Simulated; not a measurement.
# Au2Y2B4, r2SCAN: a self-consistent calculation at fixed positions

Program: an electronic-structure code (development build), plane waves with its own PAW datasets. The cell is a known structure type with other elements put in, at an estimated volume. It was generated, and needn't be a real material.

## Input

Lengths are in Å, energies in eV and positions fractional. Keys for the starting density, mixing and convergence are left out.

```yaml
crystal:
  lattice:
    - [1.737695, 3.009773, 0.0]
    - [-1.737695, 3.009773, 0.0]
    - [0.0, 0.0, 12.014925]
  atoms:
    - { symbol: Au, position: [0.3333, 0.3334, 0.25] }
    - { symbol: Au, position: [0.6666, 0.6667, 0.75] }
    - { symbol: "Y", position: [0.0, 0.0, 0.0] }
    - { symbol: "Y", position: [0.0, 0.0, 0.5] }
    - { symbol: B, position: [0.3333, 0.3334, 0.0816] }
    - { symbol: B, position: [0.6666, 0.6667, 0.5816] }
    - { symbol: B, position: [0.3333, 0.3334, 0.4184] }
    - { symbol: B, position: [0.6667, 0.6667, 0.9184] }
kpoints:
  mp_grid: { grid: [6, 6, 2], shift: [0.0, 0.0, 0.0] }
magnetization:
  spin_polarized: false
scf:
  occupations: { method: cold, width: 0.219 }
  lower_state_search: "off"
hamiltonian:
  pseudopotentials: { kind: paw }
  xc: r2scan
basis:
  ecutwfc: 500
```

## Result

- Free energy: -34661.6159 eV per cell, -4332.7020 eV per atom (its zero depends on the PAW datasets)
- Energy extrapolated to zero smearing: -34661.6317 eV per cell
- Valence electrons: 72
- k-points at the start of the run: 40
- Spin: not polarised

Electrons near each atom are the smooth valence density's integral over a sphere (radii in Å: Au 1.40, Y 1.40, B 1.15). The spheres may overlap, only waves up to 11 Å⁻¹ are summed, and the values aren't ionic charges.

| Atom | Electrons |
|---|---|
| Au 1 | 18.01 |
| Au 2 | 18.01 |
| Y 3 | 9.76 |
| Y 4 | 9.76 |
| B 5 | 2.97 |
| B 6 | 2.97 |
| B 7 | 2.97 |
| B 8 | 2.97 |

Long-wave Fourier components of the smooth valence density, as its integral over the cell times exp(-iG·r), in electrons:

| h k l | d, Å | Re | Im |
|---|---|---|---|
| 0 0 2 | 6.008 | -10.4 | 0.00 |
| 0 1 0 | 3.010 | -3.93 | 0.00 |
| 1 0 0 | 3.010 | -3.93 | 0.00 |
| 1 1 0 | 3.010 | -3.92 | 0.00 |
| 0 0 4 | 3.004 | 32.1 | 0.00 |
| 0 1 1 | 2.920 | -21.9 | 0.01 |
| 0 1 -1 | 2.920 | 21.9 | -0.01 |
| 1 0 1 | 2.920 | -21.9 | -0.01 |
| 1 0 -1 | 2.920 | 21.9 | 0.01 |
| 1 1 1 | 2.920 | 21.9 | 0.00 |
| 1 1 -1 | 2.920 | -21.9 | 0.00 |
| 0 1 2 | 2.691 | 18.6 | 0.00 |
| 0 1 -2 | 2.691 | 18.6 | 0.00 |
| 1 0 2 | 2.691 | 18.6 | 0.00 |

This state isn't known to be the ground state.
